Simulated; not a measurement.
# TeNa2F6, PBE: a self-consistent calculation at fixed positions

Program: an electronic-structure code (development build), plane waves with its own PAW datasets. The cell is a known structure type with other elements put in, then strained and with its atoms displaced. It was generated, and needn't be a real material.

## Input

Lengths are in Å, energies in eV and positions fractional. Keys for the starting density, mixing and convergence are left out.

```yaml
crystal:
  lattice:
    - [-0.172658, 5.789926, 0.005801]
    - [5.80262, -0.172658, -0.131268]
    - [2.907802, 2.804532, -4.340326]
  atoms:
    - { symbol: Te, position: [0.038262, 0.981514, 0.94788] }
    - { symbol: Na, position: [0.248041, 0.686451, 0.552406] }
    - { symbol: Na, position: [0.735726, 0.296532, 0.463696] }
    - { symbol: F, position: [0.277192, 0.246487, 0.48449] }
    - { symbol: F, position: [0.720249, 0.75407, 0.50757] }
    - { symbol: F, position: [0.246725, 0.22435, 0.980857] }
    - { symbol: F, position: [0.269113, 0.733013, 0.064115] }
    - { symbol: F, position: [0.77164, 0.798754, 0.919591] }
    - { symbol: F, position: [0.68591, 0.244642, 0.050909] }
kpoints:
  mp_grid: { grid: [4, 4, 4], shift: [0.5, 0.0, 0.5] }
magnetization:
  spin_polarized: false
scf:
  occupations: { method: fermi_dirac, width: 0.022 }
  lower_state_search: "off"
hamiltonian:
  pseudopotentials: { kind: paw }
  xc: pbe
basis:
  ecutwfc: 420
```

## Result

- Free energy: -14804.2734 eV per cell, -1644.9193 eV per atom (its zero depends on the PAW datasets)
- Energy extrapolated to zero smearing: -14804.2734 eV per cell
- Valence electrons: 76
- k-points at the start of the run: 32
- Spin: not polarised

Electrons near each atom are the smooth valence density's integral over a sphere (radii in Å: Te 1.40, Na 1.40, F 0.96). The spheres may overlap, only waves up to 11 Å⁻¹ are summed, and the values aren't ionic charges.

| Atom | Electrons |
|---|---|
| Te 1 | 14.29 |
| Na 2 | 8.11 |
| Na 3 | 8.10 |
| F 4 | 6.69 |
| F 5 | 6.61 |
| F 6 | 6.72 |
| F 7 | 6.65 |
| F 8 | 6.72 |
| F 9 | 6.59 |

Long-wave Fourier components of the smooth valence density, as its integral over the cell times exp(-iG·r), in electrons:

| h k l | d, Å | Re | Im |
|---|---|---|---|
| 0 1 1 | 4.896 | 11.4 | 5.04 |
| 1 0 1 | 4.790 | 13.0 | 1.54 |
| 1 0 0 | 4.790 | 6.53 | -3.19 |
| 0 1 0 | 4.699 | 9.63 | 0.91 |
| 0 0 1 | 4.274 | 7.71 | 3.41 |
| 1 -1 0 | 4.219 | 9.73 | -4.50 |
| 1 1 1 | 3.975 | 8.55 | -2.11 |
| 1 -1 -1 | 3.052 | 10.6 | -12.9 |
| 1 1 2 | 2.956 | 9.30 | -6.20 |
| 1 -1 1 | 2.955 | 8.45 | 5.07 |
| 0 2 1 | 2.895 | 9.50 | 6.34 |
| 2 0 1 | 2.891 | 11.7 | -1.66 |
| 1 1 0 | 2.868 | 10.7 | 3.70 |
| 0 1 2 | 2.603 | 9.23 | 4.59 |

This state isn't known to be the ground state.
